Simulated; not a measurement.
# CaCe2Si2, r2SCAN: a self-consistent calculation at fixed positions

Program: an electronic-structure code (development build), plane waves with its own PAW datasets. The cell is a known structure type with other elements put in, at an estimated volume. It was generated, and needn't be a real material.

## Input

Lengths are in Å, energies in eV and positions fractional. Keys for the starting density, mixing and convergence are left out.

```yaml
crystal:
  lattice:
    - [0.0, 4.667013, 0.0]
    - [4.667013, 0.0, 0.0]
    - [2.333507, 2.333507, -5.412439]
  atoms:
    - { symbol: Ca, position: [0.0, 0.0, 0.0] }
    - { symbol: Ce, position: [0.75, 0.25, 0.5] }
    - { symbol: Ce, position: [0.25, 0.75, 0.5] }
    - { symbol: Si, position: [0.362, 0.362, 0.276] }
    - { symbol: Si, position: [0.638, 0.638, 0.724] }
kpoints:
  mp_grid: { grid: [4, 4, 4], shift: [0.0, 0.0, 0.5] }
magnetization:
  spin_polarized: false
scf:
  occupations: { method: fermi_dirac }
  lower_state_search: standard
hamiltonian:
  pseudopotentials: { kind: paw }
  xc: r2scan
basis:
  ecutwfc: 500
```

## Result

- Free energy: -16277.8868 eV per cell, -3255.5774 eV per atom (its zero depends on the PAW datasets)
- Energy extrapolated to zero smearing: -16277.7855 eV per cell
- Valence electrons: 42
- k-points at the start of the run: 11
- Spin: not polarised

Electrons near each atom are the smooth valence density's integral over a sphere (radii in Å: Ca 1.40, Ce 1.40, Si 1.40). The spheres may overlap, only waves up to 11 Å⁻¹ are summed, and the values aren't ionic charges.

| Atom | Electrons |
|---|---|
| Ca 1 | 8.38 |
| Ce 2 | 9.76 |
| Ce 3 | 9.76 |
| Si 4 | 3.65 |
| Si 5 | 3.65 |

Long-wave Fourier components of the smooth valence density, as its integral over the cell times exp(-iG·r), in electrons:

| h k l | d, Å | Re | Im |
|---|---|---|---|
| 0 0 1 | 5.412 | -10.6 | 0.00 |
| 0 1 1 | 4.286 | 4.17 | 0.00 |
| 1 0 1 | 4.286 | 4.17 | 0.00 |
| 0 1 0 | 4.286 | 4.17 | 0.00 |
| 1 0 0 | 4.286 | 4.17 | 0.00 |
| 1 1 1 | 3.300 | -1.68 | 0.00 |
| 1 -1 0 | 3.300 | -1.68 | 0.00 |
| 0 1 2 | 2.855 | 7.11 | 0.00 |
| 1 0 2 | 2.855 | 7.11 | 0.00 |
| 0 1 -1 | 2.855 | 7.11 | 0.00 |
| 1 0 -1 | 2.855 | 7.11 | 0.00 |
| 1 1 0 | 2.818 | 12.9 | 0.00 |
| 1 1 2 | 2.818 | 12.9 | 0.00 |
| 1 -1 1 | 2.818 | 12.9 | 0.00 |

This state isn't known to be the ground state.
